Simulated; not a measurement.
# Zn6Ge3La2, a composed functional: a self-consistent calculation at fixed positions

Program: an electronic-structure code (development build), plane waves with its own PAW datasets. The cell is disordered. It was generated, and needn't be a real material.

## Input

Lengths are in Å, energies in eV and positions fractional. Keys for the starting density, mixing and convergence are left out.

```yaml
crystal:
  lattice:
    - [6.334665, 0.650926, -0.241388]
    - [-0.066249, 5.683178, 0.307173]
    - [0.263875, 0.357562, 6.220403]
  atoms:
    - { symbol: Zn, position: [0.133675, 0.191815, 0.160542] }
    - { symbol: Zn, position: [0.474628, 0.628658, 0.544207] }
    - { symbol: Zn, position: [0.506962, 0.180622, 0.575227] }
    - { symbol: Ge, position: [0.194839, 0.957933, 0.528332] }
    - { symbol: Ge, position: [0.183371, 0.270971, 0.768653] }
    - { symbol: Ge, position: [0.476262, 0.350796, 0.195529] }
    - { symbol: La, position: [0.800384, 0.877591, 0.305931] }
    - { symbol: La, position: [0.792757, 0.535282, 0.886126] }
    - { symbol: Zn, position: [0.166463, 0.508022, 0.39791] }
    - { symbol: Zn, position: [0.482404, 0.971644, 0.944525] }
    - { symbol: Zn, position: [0.834564, 0.345325, 0.458233] }
kpoints:
  mp_grid: { grid: [3, 3, 3], shift: [0.5, 0.5, 0.0] }
magnetization:
  spin_polarized: false
scf:
  occupations: { method: fermi_dirac, width: 0.0226 }
  lower_state_search: "off"
hamiltonian:
  pseudopotentials: { kind: paw }
  xc:
    exchange: { pbe: { weight: 1.0, kappa: 0.581, mu: 0.1956 } }
    correlation: lyp
basis:
  ecutwfc: 420
```

## Result

- Free energy: -45101.8418 eV per cell, -4100.1674 eV per atom (its zero depends on the PAW datasets)
- Energy extrapolated to zero smearing: -45101.8367 eV per cell
- Valence electrons: 136
- k-points at the start of the run: 14
- Spin: not polarised

Electrons near each atom are the smooth valence density's integral over a sphere (radii in Å: Zn 1.40, Ge 1.40, La 1.40). The spheres may overlap, only waves up to 11 Å⁻¹ are summed, and the values aren't ionic charges.

| Atom | Electrons |
|---|---|
| Zn 1 | 11.58 |
| Zn 2 | 11.51 |
| Zn 3 | 11.70 |
| Ge 4 | 13.12 |
| Ge 5 | 13.20 |
| Ge 6 | 13.08 |
| La 7 | 8.35 |
| La 8 | 8.29 |
| Zn 9 | 11.62 |
| Zn 10 | 11.29 |
| Zn 11 | 11.50 |

Long-wave Fourier components of the smooth valence density, as its integral over the cell times exp(-iG·r), in electrons:

| h k l | d, Å | Re | Im |
|---|---|---|---|
| 1 0 0 | 6.348 | -12.5 | -19.7 |
| 0 0 1 | 6.198 | -26.6 | -6.42 |
| 0 1 0 | 5.635 | -4.27 | -30.1 |
| 1 0 1 | 4.435 | 0.88 | 0.92 |
| 1 0 -1 | 4.434 | -6.88 | 11.4 |
| 0 1 1 | 4.419 | 4.78 | 3.44 |
| 1 1 0 | 4.411 | -15.3 | -11.2 |
| 1 -1 0 | 4.042 | 8.80 | -5.29 |
| 0 1 -1 | 3.958 | 10.6 | -8.88 |
| 1 1 1 | 3.750 | -6.22 | -12.6 |
| 1 -1 -1 | 3.514 | 5.08 | 8.59 |
| 1 1 -1 | 3.455 | -35.8 | 9.41 |
| 1 -1 1 | 3.270 | 11.3 | -6.20 |
| 2 0 0 | 3.174 | 3.86 | -11.0 |

This state isn't known to be the ground state.
